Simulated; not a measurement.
# LuNi5, a composed functional: a self-consistent calculation at fixed positions

Program: an electronic-structure code (development build), plane waves with its own PAW datasets. The cell matches entry 1522222 of the Crystallography Open Database, at 0.973 times its volume per atom.

## Input

Lengths are in Å, energies in eV and positions fractional. Keys for the starting density, mixing and convergence are left out.

```yaml
crystal:
  lattice:
    - [4.79003208, 0.0, 0.0]
    - [-2.39501604, 4.14829264, 0.0]
    - [0.0, 0.0, 3.93289974]
  atoms:
    - { symbol: Lu, position: [0.0, 0.0, 0.0] }
    - { symbol: Ni, position: [0.5, 0.0, 0.5], spin: 2.0 }
    - { symbol: Ni, position: [0.5, 0.5, 0.5], spin: 2.0 }
    - { symbol: Ni, position: [0.0, 0.5, 0.5], spin: 2.0 }
    - { symbol: Ni, position: [0.3333, 0.6667, 0.0], spin: 2.0 }
    - { symbol: Ni, position: [0.6666, 0.3333, 0.0], spin: 2.0 }
kpoints:
  mp_grid: { grid: [4, 4, 5], shift: [0.0, 0.0, 0.0] }
magnetization:
  spin_polarized: true
scf:
  occupations: { method: methfessel_paxton, width: 0.1225 }
hamiltonian:
  pseudopotentials: { kind: paw }
  xc:
    exchange: { pbe: { weight: 1.0, kappa: 0.968, mu: 0.2343 } }
    correlation: { lda: 1.0 }
basis:
  ecutwfc: 420
```

## Result

- Free energy: -44230.8849 eV per cell, -7371.8142 eV per atom (its zero depends on the PAW datasets)
- Energy extrapolated to zero smearing: -44230.8853 eV per cell
- Valence electrons: 115
- k-points at the start of the run: 21
- Spin: collinear
- Total spin moment of the cell: about -1.3 μB

Electrons near each atom are the smooth valence density's integral over a sphere (radii in Å: Lu 1.40, Ni 1.38). The spheres may overlap, only waves up to 11 Å⁻¹ are summed, and the values aren't ionic charges. The spin moments are the program's own, from other spheres that don't overlap.

| Atom | Electrons | Spin moment, μB |
|---|---|---|
| Lu 1 | 23.09 | 0.02 |
| Ni 2 | 17.97 | -0.30 |
| Ni 3 | 17.97 | -0.30 |
| Ni 4 | 17.97 | -0.30 |
| Ni 5 | 17.98 | -0.27 |
| Ni 6 | 17.98 | -0.27 |

Long-wave Fourier components of the smooth valence density, as its integral over the cell times exp(-iG·r), in electrons:

| h k l | d, Å | Re | Im |
|---|---|---|---|
| 0 1 0 | 4.148 | -10.8 | 0.00 |
| 1 0 0 | 4.148 | -10.8 | 0.00 |
| 1 -1 0 | 4.148 | -10.8 | 0.00 |
| 0 0 1 | 3.933 | 4.53 | 0.00 |
| 0 1 1 | 2.854 | 16.7 | 0.00 |
| 0 1 -1 | 2.854 | 16.7 | 0.00 |
| 1 0 1 | 2.854 | 16.7 | 0.00 |
| 1 0 -1 | 2.854 | 16.7 | 0.00 |
| 1 -1 1 | 2.854 | 16.7 | 0.00 |
| 1 -1 -1 | 2.854 | 16.7 | 0.00 |
| 1 1 0 | 2.395 | 26.7 | 0.01 |
| 1 -2 0 | 2.395 | 26.7 | 0.01 |
| 2 -1 0 | 2.395 | 26.7 | 0.02 |
| 0 2 0 | 2.074 | 34.5 | 0.00 |

This state isn't known to be the ground state.
